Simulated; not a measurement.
# K2S8Os2Si2, r2SCAN: a self-consistent calculation at fixed positions

Program: an electronic-structure code (development build), plane waves with its own PAW datasets. The cell is a known structure type with other elements put in, then strained and with its atoms displaced. It was generated, and needn't be a real material.

## Input

Lengths are in Å, energies in eV and positions fractional. Keys for the starting density, mixing and convergence are left out.

```yaml
crystal:
  lattice:
    - [6.306865, 0.014478, 0.02522]
    - [0.014635, 6.32463, 0.004398]
    - [-2.496413, -0.000283, 7.969166]
  atoms:
    - { symbol: K, position: [0.705176, 0.256178, 0.909697] }
    - { symbol: K, position: [0.260439, 0.771079, 0.058964] }
    - { symbol: S, position: [0.004608, 0.991191, 0.267749] }
    - { symbol: S, position: [0.990707, 0.512971, 0.71615] }
    - { symbol: S, position: [0.998561, 0.005854, 0.74163] }
    - { symbol: S, position: [0.018502, 0.501028, 0.293484] }
    - { symbol: Os, position: [0.783396, 0.252747, 0.436913] }
    - { symbol: Os, position: [0.255192, 0.734786, 0.556701] }
    - { symbol: Si, position: [0.237608, 0.245902, 0.325951] }
    - { symbol: Si, position: [0.780189, 0.759466, 0.683135] }
    - { symbol: S, position: [0.388228, 0.236987, 0.154905] }
    - { symbol: S, position: [0.59825, 0.764296, 0.825691] }
    - { symbol: S, position: [0.39929, 0.236945, 0.572151] }
    - { symbol: S, position: [0.606356, 0.756584, 0.456271] }
kpoints:
  mp_grid: { grid: [3, 3, 3], shift: [0.5, 0.5, 0.5] }
magnetization:
  spin_polarized: false
scf:
  occupations: { method: fermi_dirac }
  lower_state_search: "off"
hamiltonian:
  pseudopotentials: { kind: paw }
  xc: r2scan
basis:
  ecutwfc: 500
```

## Result

- Free energy: -34405.2121 eV per cell, -2457.5151 eV per atom (its zero depends on the PAW datasets)
- Energy extrapolated to zero smearing: -34405.0716 eV per cell
- Valence electrons: 106
- k-points at the start of the run: 14
- Spin: not polarised

Electrons near each atom are the smooth valence density's integral over a sphere (radii in Å: K 1.40, S 1.32, Os 1.40, Si 1.40). The spheres may overlap, only waves up to 11 Å⁻¹ are summed, and the values aren't ionic charges.

| Atom | Electrons |
|---|---|
| K 1 | 7.85 |
| K 2 | 7.85 |
| S 3 | 5.32 |
| S 4 | 5.46 |
| S 5 | 5.42 |
| S 6 | 5.40 |
| Os 7 | 14.17 |
| Os 8 | 14.25 |
| Si 9 | 4.70 |
| Si 10 | 5.34 |
| S 11 | 5.53 |
| S 12 | 5.64 |
| S 13 | 5.41 |
| S 14 | 5.56 |

Long-wave Fourier components of the smooth valence density, as its integral over the cell times exp(-iG·r), in electrons:

| h k l | d, Å | Re | Im |
|---|---|---|---|
| 0 0 1 | 7.979 | -23.7 | 2.33 |
| 0 1 0 | 6.325 | 0.93 | 0.41 |
| 1 0 0 | 6.026 | 4.57 | -1.17 |
| 1 0 -1 | 5.682 | 1.07 | 1.86 |
| 0 1 1 | 4.960 | -8.74 | -0.92 |
| 0 1 -1 | 4.953 | 15.1 | 0.26 |
| 1 1 0 | 4.373 | 21.3 | -1.02 |
| 1 -1 0 | 4.352 | -22.9 | 0.93 |
| 1 0 1 | 4.244 | -7.88 | -3.27 |
| 1 1 -1 | 4.234 | -5.71 | 1.79 |
| 1 -1 -1 | 4.219 | 9.47 | -5.43 |
| 0 0 2 | 3.990 | 9.21 | 1.59 |
| 1 0 -2 | 3.898 | 13.2 | -4.90 |
| 1 1 1 | 3.531 | -4.98 | 2.07 |

This state isn't known to be the ground state.
